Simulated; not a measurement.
# YCo2F4Ge, PBE: a self-consistent calculation at fixed positions

Program: an electronic-structure code (development build), plane waves with its own PAW datasets. The cell is a stack of two films. It was generated, and needn't be a real material.

## Input

Lengths are in Å, energies in eV and positions fractional. Keys for the starting density, mixing and convergence are left out.

```yaml
crystal:
  lattice:
    - [4.235145, -0.050007, 0.01453]
    - [-1.773563, 4.818145, 0.116307]
    - [0.024435, 0.181216, 7.19313]
  atoms:
    - { symbol: "Y", position: [0.628685, 0.170616, 0.159119] }
    - { symbol: Co, position: [0.316282, 0.59039, 0.097676] }
    - { symbol: Co, position: [0.891334, 0.739229, 0.201936] }
    - { symbol: F, position: [0.881325, 0.686622, 0.697443] }
    - { symbol: F, position: [0.378111, 0.166755, 0.874149] }
    - { symbol: F, position: [0.687248, 0.149571, 0.484995] }
    - { symbol: F, position: [0.358203, 0.491085, 0.496282] }
    - { symbol: Ge, position: [0.707008, 0.500826, 0.486553] }
kpoints:
  mp_grid: { grid: [5, 4, 3], shift: [0.0, 0.5, 0.0] }
magnetization:
  spin_polarized: false
scf:
  occupations: { method: fermi_dirac }
  lower_state_search: "off"
hamiltonian:
  pseudopotentials: { kind: paw }
  xc: pbe
basis:
  ecutwfc: 420
```

## Result

- Free energy: -21625.6239 eV per cell, -2703.2030 eV per atom (its zero depends on the PAW datasets)
- Energy extrapolated to zero smearing: -21625.5076 eV per cell
- Valence electrons: 87
- k-points at the start of the run: 30
- Spin: not polarised

Electrons near each atom are the smooth valence density's integral over a sphere (radii in Å: Y 1.40, Co 1.39, F 0.96, Ge 1.40). The spheres may overlap, only waves up to 11 Å⁻¹ are summed, and the values aren't ionic charges.

| Atom | Electrons |
|---|---|
| Y 1 | 8.87 |
| Co 2 | 16.35 |
| Co 3 | 16.66 |
| F 4 | 6.65 |
| F 5 | 6.61 |
| F 6 | 6.74 |
| F 7 | 7.03 |
| Ge 8 | 15.77 |

Long-wave Fourier components of the smooth valence density, as its integral over the cell times exp(-iG·r), in electrons:

| h k l | d, Å | Re | Im |
|---|---|---|---|
| 0 0 1 | 7.186 | -0.69 | -22.9 |
| 0 1 0 | 4.792 | -23.3 | 11.2 |
| 0 1 1 | 4.084 | 19.0 | 12.7 |
| 1 0 0 | 3.956 | -8.35 | 12.1 |
| 0 1 -1 | 3.897 | -2.97 | 0.66 |
| 1 -1 0 | 3.786 | 4.24 | -15.4 |
| 0 0 2 | 3.593 | 7.38 | -20.9 |
| 1 0 1 | 3.502 | 5.69 | -21.7 |
| 1 0 -1 | 3.431 | -4.71 | -18.1 |
| 1 -1 -1 | 3.373 | -7.54 | 6.74 |
| 1 -1 1 | 3.326 | 1.32 | 10.1 |
| 0 1 2 | 2.947 | 4.37 | -3.80 |
| 0 1 -2 | 2.807 | -30.7 | -24.8 |
| 1 0 2 | 2.692 | -17.9 | -9.49 |

This state isn't known to be the ground state.
